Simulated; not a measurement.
# Si4Cd2, PBEsol with spin-orbit coupling: a self-consistent calculation at fixed positions

Program: an electronic-structure code (development build), plane waves with its own PAW datasets. The cell is a known structure type with other elements put in, at an estimated volume. It was generated, and needn't be a real material.

## Input

Lengths are in Å, energies in eV and positions fractional. Keys for the starting density, mixing and convergence are left out.

```yaml
crystal:
  lattice:
    - [0.0, 4.097444, 0.0]
    - [6.613977, -2.048722, 0.0]
    - [0.0, 0.0, -4.229785]
  atoms:
    - { symbol: Si, position: [0.0, 0.0, 0.0] }
    - { symbol: Si, position: [0.176, 0.352, 0.5] }
    - { symbol: Si, position: [0.824, 0.648, 0.5] }
    - { symbol: Si, position: [0.5, 0.0, 0.5] }
    - { symbol: Cd, position: [0.351, 0.702, 0.0] }
    - { symbol: Cd, position: [0.649, 0.298, 0.0] }
kpoints:
  mp_grid: { grid: [5, 3, 4], shift: [0.5, 0.0, 0.0] }
magnetization:
  noncollinear: true
  spin_orbit: true
scf:
  occupations: { method: fermi_dirac }
hamiltonian:
  pseudopotentials: { kind: paw_fr }
  xc: pbesol
basis:
  ecutwfc: 420
```

## Result

- Free energy: -18856.1241 eV per cell, -3142.6874 eV per atom (its zero depends on the PAW datasets)
- Energy extrapolated to zero smearing: -18856.0790 eV per cell
- Valence electrons: 56
- k-points at the start of the run: 24
- Spin: spinor wavefunctions, with every site's spin moment under 0.01 μB

Electrons near each atom are the smooth valence density's integral over a sphere (radii in Å: Si 1.40, Cd 1.40). The spheres may overlap, only waves up to 11 Å⁻¹ are summed, and the values aren't ionic charges.

| Atom | Electrons |
|---|---|
| Si 1 | 2.99 |
| Si 2 | 2.95 |
| Si 3 | 2.95 |
| Si 4 | 2.97 |
| Cd 5 | 18.79 |
| Cd 6 | 18.79 |

Long-wave Fourier components of the smooth valence density, as its integral over the cell times exp(-iG·r), in electrons:

| h k l | d, Å | Re | Im |
|---|---|---|---|
| 0 1 0 | 6.614 | -8.34 | 0.00 |
| 0 0 1 | 4.230 | 28.0 | 0.00 |
| 1 0 0 | 3.914 | -16.8 | 0.00 |
| 1 -1 0 | 3.914 | -16.8 | 0.00 |
| 0 1 1 | 3.563 | -6.97 | 0.00 |
| 0 1 -1 | 3.563 | -6.97 | 0.00 |
| 0 2 0 | 3.307 | -21.6 | 0.00 |
| 1 1 0 | 3.002 | 23.4 | 0.00 |
| 1 -2 0 | 3.002 | 23.4 | 0.00 |
| 1 0 1 | 2.873 | -14.5 | 0.00 |
| 1 0 -1 | 2.873 | -14.5 | 0.00 |
| 1 -1 1 | 2.873 | -14.5 | 0.00 |
| 1 -1 -1 | 2.873 | -14.5 | 0.00 |
| 0 2 1 | 2.605 | -19.6 | 0.00 |

This state isn't known to be the ground state.
